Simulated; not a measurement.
# Rh4Sb4, a composed functional: a self-consistent calculation at fixed positions

Program: an electronic-structure code (development build), plane waves with its own PAW datasets. The cell matches entry 9009911 of the Crystallography Open Database, at 1.029 times its volume per atom.

## Input

Lengths are in Å, energies in eV and positions fractional. Keys for the starting density, mixing and convergence are left out.

```yaml
crystal:
  lattice:
    - [6.02905463, 0.0, 0.0]
    - [0.0, 3.89912788, 0.0]
    - [0.0, 0.0, 6.38483326]
  atoms:
    - { symbol: Rh, position: [0.0053, 0.25, 0.1942] }
    - { symbol: Rh, position: [0.4947, 0.75, 0.6942] }
    - { symbol: Rh, position: [0.5053, 0.25, 0.3058] }
    - { symbol: Rh, position: [0.9947, 0.75, 0.8058] }
    - { symbol: Sb, position: [0.1949, 0.25, 0.5915] }
    - { symbol: Sb, position: [0.3051, 0.75, 0.0915] }
    - { symbol: Sb, position: [0.6949, 0.25, 0.9085] }
    - { symbol: Sb, position: [0.8051, 0.75, 0.4085] }
kpoints:
  mp_grid: { grid: [3, 5, 3], shift: [0.5, 0.0, 0.5] }
magnetization:
  spin_polarized: false
scf:
  occupations: { method: fermi_dirac, width: 0.0105 }
  lower_state_search: "off"
hamiltonian:
  pseudopotentials: { kind: paw }
  xc:
    exchange: { pbe: { weight: 1.0, kappa: 1.219, mu: 0.199 } }
    correlation: lda
basis:
  ecutwfc: 420
```

## Result

- Free energy: -51890.3011 eV per cell, -6486.2876 eV per atom (its zero depends on the PAW datasets)
- Energy extrapolated to zero smearing: -51890.2992 eV per cell
- Valence electrons: 128
- k-points at the start of the run: 12
- Spin: not polarised

Electrons near each atom are the smooth valence density's integral over a sphere (radii in Å: Rh 1.40, Sb 1.40). The spheres may overlap, only waves up to 11 Å⁻¹ are summed, and the values aren't ionic charges.

| Atom | Electrons |
|---|---|
| Rh 1 | 16.43 |
| Rh 2 | 16.43 |
| Rh 3 | 16.43 |
| Rh 4 | 16.43 |
| Sb 5 | 13.28 |
| Sb 6 | 13.28 |
| Sb 7 | 13.28 |
| Sb 8 | 13.28 |

Long-wave Fourier components of the smooth valence density, as its integral over the cell times exp(-iG·r), in electrons:

| h k l | d, Å | Re | Im |
|---|---|---|---|
| 1 0 1 | 4.384 | 5.75 | 0.00 |
| 1 0 -1 | 4.384 | 5.75 | 0.00 |
| 0 1 1 | 3.328 | -23.0 | 0.00 |
| 0 1 -1 | 3.328 | 23.0 | 0.00 |
| 0 0 2 | 3.192 | -19.5 | 0.00 |
| 2 0 0 | 3.014 | 15.9 | 0.00 |
| 1 1 1 | 2.913 | 26.9 | 0.00 |
| 1 1 -1 | 2.913 | 26.9 | 0.00 |
| 1 -1 1 | 2.913 | -26.9 | 0.00 |
| 1 -1 -1 | 2.913 | -26.9 | 0.00 |
| 1 0 2 | 2.821 | -29.8 | 0.00 |
| 1 0 -2 | 2.821 | 29.8 | 0.00 |
| 2 0 1 | 2.726 | 8.96 | 0.00 |
| 2 0 -1 | 2.726 | -8.96 | 0.00 |

This state isn't known to be the ground state.
